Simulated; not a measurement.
# Rh2Nb6, r2SCAN: a self-consistent calculation at fixed positions

Program: an electronic-structure code (development build), plane waves with its own PAW datasets. The cell is a known structure type with other elements put in, at an estimated volume. It was generated, and needn't be a real material.

## Input

Lengths are in Å, energies in eV and positions fractional. Keys for the starting density, mixing and convergence are left out.

```yaml
crystal:
  lattice:
    - [5.028123, 0.0, 0.0]
    - [0.0, 5.028123, 0.0]
    - [0.0, 0.0, 5.028123]
  atoms:
    - { symbol: Rh, position: [0.0, 0.0, 0.0] }
    - { symbol: Rh, position: [0.5, 0.5, 0.5] }
    - { symbol: Nb, position: [0.25, 0.0, 0.5] }
    - { symbol: Nb, position: [0.5, 0.75, 0.0] }
    - { symbol: Nb, position: [0.75, 0.0, 0.5] }
    - { symbol: Nb, position: [0.5, 0.25, 0.0] }
    - { symbol: Nb, position: [0.0, 0.5, 0.75] }
    - { symbol: Nb, position: [0.0, 0.5, 0.25] }
kpoints:
  mp_grid: { grid: [4, 4, 4], shift: [0.0, 0.0, 0.0] }
magnetization:
  spin_polarized: false
scf:
  occupations: { method: methfessel_paxton, width: 0.1368 }
  lower_state_search: "off"
hamiltonian:
  pseudopotentials: { kind: paw }
  xc: r2scan
basis:
  ecutwfc: 500
```

## Result

- Free energy: -40214.5014 eV per cell, -5026.8127 eV per atom (its zero depends on the PAW datasets)
- Energy extrapolated to zero smearing: -40214.5001 eV per cell
- Valence electrons: 112
- k-points at the start of the run: 10
- Spin: not polarised

Electrons near each atom are the smooth valence density's integral over a sphere (radii in Å: Rh 1.40, Nb 1.40). The spheres may overlap, only waves up to 11 Å⁻¹ are summed, and the values aren't ionic charges.

| Atom | Electrons |
|---|---|
| Rh 1 | 16.60 |
| Rh 2 | 16.60 |
| Nb 3 | 11.66 |
| Nb 4 | 11.66 |
| Nb 5 | 11.66 |
| Nb 6 | 11.66 |
| Nb 7 | 11.66 |
| Nb 8 | 11.66 |

Long-wave Fourier components of the smooth valence density, as its integral over the cell times exp(-iG·r), in electrons:

| h k l | d, Å | Re | Im |
|---|---|---|---|
| 0 1 1 | 3.555 | 8.14 | 0.00 |
| 0 1 -1 | 3.555 | 8.14 | 0.00 |
| 1 0 1 | 3.555 | 8.14 | 0.00 |
| 1 0 -1 | 3.555 | 8.14 | 0.00 |
| 1 1 0 | 3.555 | 8.14 | 0.00 |
| 1 -1 0 | 3.555 | 8.14 | 0.00 |
| 0 0 2 | 2.514 | 29.1 | 0.00 |
| 0 2 0 | 2.514 | 29.1 | 0.00 |
| 2 0 0 | 2.514 | 29.1 | 0.00 |
| 0 1 2 | 2.249 | 18.1 | 0.00 |
| 0 1 -2 | 2.249 | 18.1 | 0.00 |
| 0 2 1 | 2.249 | -18.1 | 0.00 |
| 0 2 -1 | 2.249 | -18.1 | 0.00 |
| 1 0 2 | 2.249 | -18.1 | 0.00 |

This state isn't known to be the ground state.
